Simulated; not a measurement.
# Eu2Si4Al4, PBE: a self-consistent calculation at fixed positions

Program: an electronic-structure code (development build), plane waves with its own PAW datasets. The cell matches entry 1519097 of the Crystallography Open Database, at 0.962 times its volume per atom.

## Input

Lengths are in Å, energies in eV and positions fractional. Keys for the starting density, mixing and convergence are left out.

```yaml
crystal:
  lattice:
    - [2.06387463, 3.57473353, 0.0]
    - [6.19162388, -3.57473353, 0.0]
    - [0.0, 0.0, 7.16654672]
  atoms:
    - { symbol: Eu, position: [0.0, 0.0, 0.0], spin: -0.56 }
    - { symbol: Eu, position: [0.5, 0.5, 0.0], spin: -0.56 }
    - { symbol: Si, position: [0.0, 0.33333, 0.2617] }
    - { symbol: Si, position: [0.5, 0.83333, 0.2617] }
    - { symbol: Si, position: [0.0, 0.66667, 0.7383] }
    - { symbol: Si, position: [0.5, 0.16667, 0.7383] }
    - { symbol: Al, position: [0.0, 0.33333, 0.6298] }
    - { symbol: Al, position: [0.5, 0.83333, 0.6298] }
    - { symbol: Al, position: [0.0, 0.66667, 0.3702] }
    - { symbol: Al, position: [0.5, 0.16667, 0.3702] }
kpoints:
  mp_grid: { grid: [4, 3, 3], shift: [0.5, 0.0, 0.0] }
magnetization:
  spin_polarized: true
scf:
  occupations: { method: fermi_dirac, width: 0.0106 }
  lower_state_search: "off"
hamiltonian:
  pseudopotentials: { kind: paw }
  xc: pbe
basis:
  ecutwfc: 420
```

## Result

- Free energy: -22229.8587 eV per cell, -2222.9859 eV per atom (its zero depends on the PAW datasets)
- Valence electrons: 62
- Spin: collinear
- Total spin moment of the cell: about -13.8 μB

Electrons near each atom are the smooth valence density's integral over a sphere (radii in Å: Eu 1.40, Si 1.40, Al 1.40). The spheres may overlap, only waves up to 11 Å⁻¹ are summed, and the values aren't ionic charges. The spin moments are the program's own, from other spheres that don't overlap.

| Atom | Electrons | Spin moment, μB |
|---|---|---|
| Eu 1 | 14.84 | -6.68 |
| Eu 2 | 14.84 | -6.68 |
| Si 3 | 3.48 | 0.03 |
| Si 4 | 3.48 | 0.03 |
| Si 5 | 3.48 | 0.03 |
| Si 6 | 3.48 | 0.03 |
| Al 7 | 2.15 | 0.01 |
| Al 8 | 2.15 | 0.01 |
| Al 9 | 2.15 | 0.01 |
| Al 10 | 2.15 | 0.01 |

Long-wave Fourier components of the smooth valence density, as its integral over the cell times exp(-iG·r), in electrons:

| h k l | d, Å | Re | Im |
|---|---|---|---|
| 0 0 1 | 7.167 | 23.0 | 0.00 |
| 0 0 2 | 3.583 | 15.2 | 0.00 |
| 0 2 0 | 3.575 | 17.1 | 0.00 |
| 1 1 0 | 3.575 | 17.0 | 0.00 |
| 1 -1 0 | 3.575 | 17.0 | 0.00 |
| 0 2 1 | 3.199 | 24.5 | 0.00 |
| 0 2 -1 | 3.199 | 18.5 | 0.00 |
| 1 1 1 | 3.199 | 18.5 | 0.00 |
| 1 1 -1 | 3.199 | 24.5 | 0.00 |
| 1 -1 1 | 3.199 | 24.5 | 0.00 |
| 1 -1 -1 | 3.199 | 18.5 | 0.00 |
| 0 2 2 | 2.531 | 17.8 | 0.00 |
| 0 2 -2 | 2.531 | 17.4 | 0.00 |
| 1 1 2 | 2.531 | 17.4 | 0.00 |

This state isn't known to be the ground state.
